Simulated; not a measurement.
# Rh2NdB2, r2SCAN: a self-consistent calculation at fixed positions

Program: an electronic-structure code (development build), plane waves with its own PAW datasets. The cell is a known structure type with other elements put in, at an estimated volume. It was generated, and needn't be a real material.

## Input

Lengths are in Å, energies in eV and positions fractional. Keys for the starting density, mixing and convergence are left out.

```yaml
crystal:
  lattice:
    - [0.0, 3.648392, 0.0]
    - [3.648392, 0.0, 0.0]
    - [1.824196, 1.824196, -4.996225]
  atoms:
    - { symbol: Rh, position: [0.75, 0.25, 0.5] }
    - { symbol: Rh, position: [0.25, 0.75, 0.5] }
    - { symbol: Nd, position: [0.0, 0.0, 0.0] }
    - { symbol: B, position: [0.375, 0.375, 0.25] }
    - { symbol: B, position: [0.625, 0.625, 0.75] }
kpoints:
  mp_grid: { grid: [5, 5, 4], shift: [0.0, 0.0, 0.5] }
magnetization:
  spin_polarized: false
scf:
  occupations: { method: fermi_dirac }
  lower_state_search: standard
hamiltonian:
  pseudopotentials: { kind: paw }
  xc: r2scan
basis:
  ecutwfc: 500
```

## Result

- Free energy: -20488.9696 eV per cell, -4097.7939 eV per atom (its zero depends on the PAW datasets)
- Energy extrapolated to zero smearing: -20488.8063 eV per cell
- Valence electrons: 54
- k-points at the start of the run: 50 (the crystal's symmetry wasn't imposed)
- Spin: not polarised

Electrons near each atom are the smooth valence density's integral over a sphere (radii in Å: Rh 1.40, Nd 1.40, B 1.15). The spheres may overlap, only waves up to 11 Å⁻¹ are summed, and the values aren't ionic charges.

| Atom | Electrons |
|---|---|
| Rh 1 | 16.82 |
| Rh 2 | 16.82 |
| Nd 3 | 11.61 |
| B 4 | 2.86 |
| B 5 | 2.86 |

Long-wave Fourier components of the smooth valence density, as its integral over the cell times exp(-iG·r), in electrons:

| h k l | d, Å | Re | Im |
|---|---|---|---|
| 0 0 1 | 4.996 | -18.2 | 0.00 |
| 0 1 0 | 3.427 | 5.29 | 0.00 |
| 0 1 1 | 3.427 | 5.29 | 0.00 |
| 1 0 0 | 3.427 | 5.29 | 0.00 |
| 1 0 1 | 3.427 | 5.29 | 0.00 |
| 1 1 1 | 2.580 | -11.3 | 0.00 |
| 1 -1 0 | 2.580 | -11.3 | 0.00 |
| 0 0 2 | 2.498 | 20.8 | 0.00 |
| 0 1 2 | 2.460 | 6.11 | 0.00 |
| 0 1 -1 | 2.460 | 6.11 | 0.00 |
| 1 0 2 | 2.460 | 6.12 | 0.00 |
| 1 0 -1 | 2.460 | 6.12 | 0.00 |
| 1 1 0 | 2.292 | 20.4 | 0.00 |
| 1 1 2 | 2.292 | 20.4 | 0.00 |

This state isn't known to be the ground state.
